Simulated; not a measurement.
# Hg4Y2, r2SCAN: a self-consistent calculation at fixed positions

Program: an electronic-structure code (development build), plane waves with its own PAW datasets. The cell is a known structure type with other elements put in, at an estimated volume. It was generated, and needn't be a real material.

## Input

Lengths are in Å, energies in eV and positions fractional. Keys for the starting density, mixing and convergence are left out.

```yaml
crystal:
  lattice:
    - [-2.495828, 3.992283, 4.230974]
    - [4.991657, 0.0, 0.0]
    - [2.495828, 3.992283, -4.230974]
  atoms:
    - { symbol: Hg, position: [0.214, 0.162, 0.89] }
    - { symbol: Hg, position: [0.61, 0.162, 0.286] }
    - { symbol: Hg, position: [0.786, 0.838, 0.11] }
    - { symbol: Hg, position: [0.39, 0.838, 0.714] }
    - { symbol: "Y", position: [0.796, 0.546, 0.704] }
    - { symbol: "Y", position: [0.204, 0.454, 0.296] }
kpoints:
  mp_grid: { grid: [3, 4, 3], shift: [0.5, 0.5, 0.5] }
magnetization:
  spin_polarized: false
scf:
  occupations: { method: cold, width: 0.0115 }
  lower_state_search: "off"
hamiltonian:
  pseudopotentials: { kind: paw }
  xc: r2scan
basis:
  ecutwfc: 500
```

## Result

- Free energy: -63032.8213 eV per cell, -10505.4702 eV per atom (its zero depends on the PAW datasets)
- Energy extrapolated to zero smearing: -63032.8213 eV per cell
- Valence electrons: 102
- k-points at the start of the run: 12
- Spin: not polarised

Electrons near each atom are the smooth valence density's integral over a sphere (radii in Å: Hg 1.40, Y 1.40). The spheres may overlap, only waves up to 11 Å⁻¹ are summed, and the values aren't ionic charges.

| Atom | Electrons |
|---|---|
| Hg 1 | 18.62 |
| Hg 2 | 18.62 |
| Hg 3 | 18.62 |
| Hg 4 | 18.62 |
| Y 5 | 8.59 |
| Y 6 | 8.59 |

Long-wave Fourier components of the smooth valence density, as its integral over the cell times exp(-iG·r), in electrons:

| h k l | d, Å | Re | Im |
|---|---|---|---|
| 0 0 1 | 5.807 | 14.3 | 0.00 |
| 1 0 0 | 5.807 | -14.3 | 0.00 |
| 1 -1 -1 | 4.299 | 19.4 | 0.00 |
| 0 1 0 | 4.299 | 19.4 | 0.00 |
| 1 0 -1 | 4.231 | -16.2 | 0.00 |
| 1 0 1 | 3.992 | 34.8 | 0.00 |
| 0 1 -1 | 2.992 | 19.9 | 0.00 |
| 1 1 0 | 2.992 | -19.9 | 0.00 |
| 1 -1 -2 | 2.992 | 19.9 | 0.00 |
| 2 -1 -1 | 2.992 | -19.9 | 0.00 |
| 0 1 2 | 2.925 | 29.9 | 0.00 |
| 1 1 1 | 2.925 | 29.9 | 0.00 |
| 1 -1 1 | 2.925 | 29.9 | 0.00 |
| 2 -1 0 | 2.925 | 29.9 | 0.00 |

This state isn't known to be the ground state.
